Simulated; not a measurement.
# MnGe2O6, a composed functional: a self-consistent calculation at fixed positions

Program: an electronic-structure code (development build), plane waves with its own PAW datasets. The cell is a crystal's, with a point defect. It was generated, and needn't be a real material.

## Input

Lengths are in Å, energies in eV and positions fractional. Keys for the starting density, mixing and convergence are left out.

```yaml
crystal:
  lattice:
    - [4.992845, 0.055492, -0.137612]
    - [-2.448365, 4.162309, 0.007637]
    - [-2.611425, 1.301689, 4.691978]
  atoms:
    - { symbol: Mn, position: [0.641013, 0.337344, 0.909081] }
    - { symbol: Ge, position: [0.197751, 0.813773, 0.549888] }
    - { symbol: Ge, position: [0.840523, 0.134534, 0.525925] }
    - { symbol: O, position: [0.55665, 0.77189, 0.738291] }
    - { symbol: O, position: [0.213166, 0.001063, 0.730155] }
    - { symbol: O, position: [0.966134, 0.471664, 0.727608] }
    - { symbol: O, position: [0.431895, 0.218574, 0.258258] }
    - { symbol: O, position: [0.765364, 0.873066, 0.249409] }
    - { symbol: O, position: [0.013308, 0.524161, 0.280136] }
kpoints:
  mp_grid: { grid: [5, 5, 4], shift: [0.5, 0.5, 0.0] }
magnetization:
  spin_polarized: false
scf:
  occupations: { method: methfessel_paxton, width: 0.0164 }
  lower_state_search: "off"
hamiltonian:
  pseudopotentials: { kind: paw }
  xc:
    exchange: { pbe: { weight: 1.0, kappa: 1.161, mu: 0.2506 } }
    correlation: lda
total_charge: 1
basis:
  ecutwfc: 420
```

## Result

- Free energy: -16110.6508 eV per cell, -1790.0723 eV per atom (its zero depends on the PAW datasets)
- Energy extrapolated to zero smearing: -16110.6507 eV per cell
- Valence electrons: 78
- k-points at the start of the run: 51
- Spin: not polarised

Electrons near each atom are the smooth valence density's integral over a sphere (radii in Å: Mn 1.40, Ge 1.40, O 0.95). The spheres may overlap, only waves up to 11 Å⁻¹ are summed, and the values aren't ionic charges.

| Atom | Electrons |
|---|---|
| Mn 1 | 14.14 |
| Ge 2 | 16.11 |
| Ge 3 | 13.81 |
| O 4 | 5.87 |
| O 5 | 5.97 |
| O 6 | 5.81 |
| O 7 | 5.50 |
| O 8 | 5.45 |
| O 9 | 5.61 |

Long-wave Fourier components of the smooth valence density, as its integral over the cell times exp(-iG·r), in electrons:

| h k l | d, Å | Re | Im |
|---|---|---|---|
| 0 0 1 | 4.637 | -14.7 | 11.9 |
| 1 -1 -1 | 4.098 | 4.19 | -4.11 |
| 1 0 0 | 4.059 | 4.21 | 8.33 |
| 0 1 0 | 4.042 | 5.57 | -4.54 |
| 1 0 -1 | 3.780 | -17.5 | 10.1 |
| 1 -1 0 | 3.572 | -16.8 | -9.58 |
| 0 1 1 | 3.544 | -15.6 | -9.09 |
| 1 -1 -2 | 2.734 | -14.8 | 0.17 |
| 0 1 -1 | 2.713 | -11.7 | -8.53 |
| 1 0 1 | 2.631 | -12.2 | 5.93 |
| 2 -1 -1 | 2.493 | 15.4 | -3.12 |
| 1 1 0 | 2.459 | 12.9 | 0.02 |
| 1 -2 -1 | 2.414 | 17.8 | -3.58 |
| 1 0 -2 | 2.409 | 11.7 | 10.6 |

This state isn't known to be the ground state.
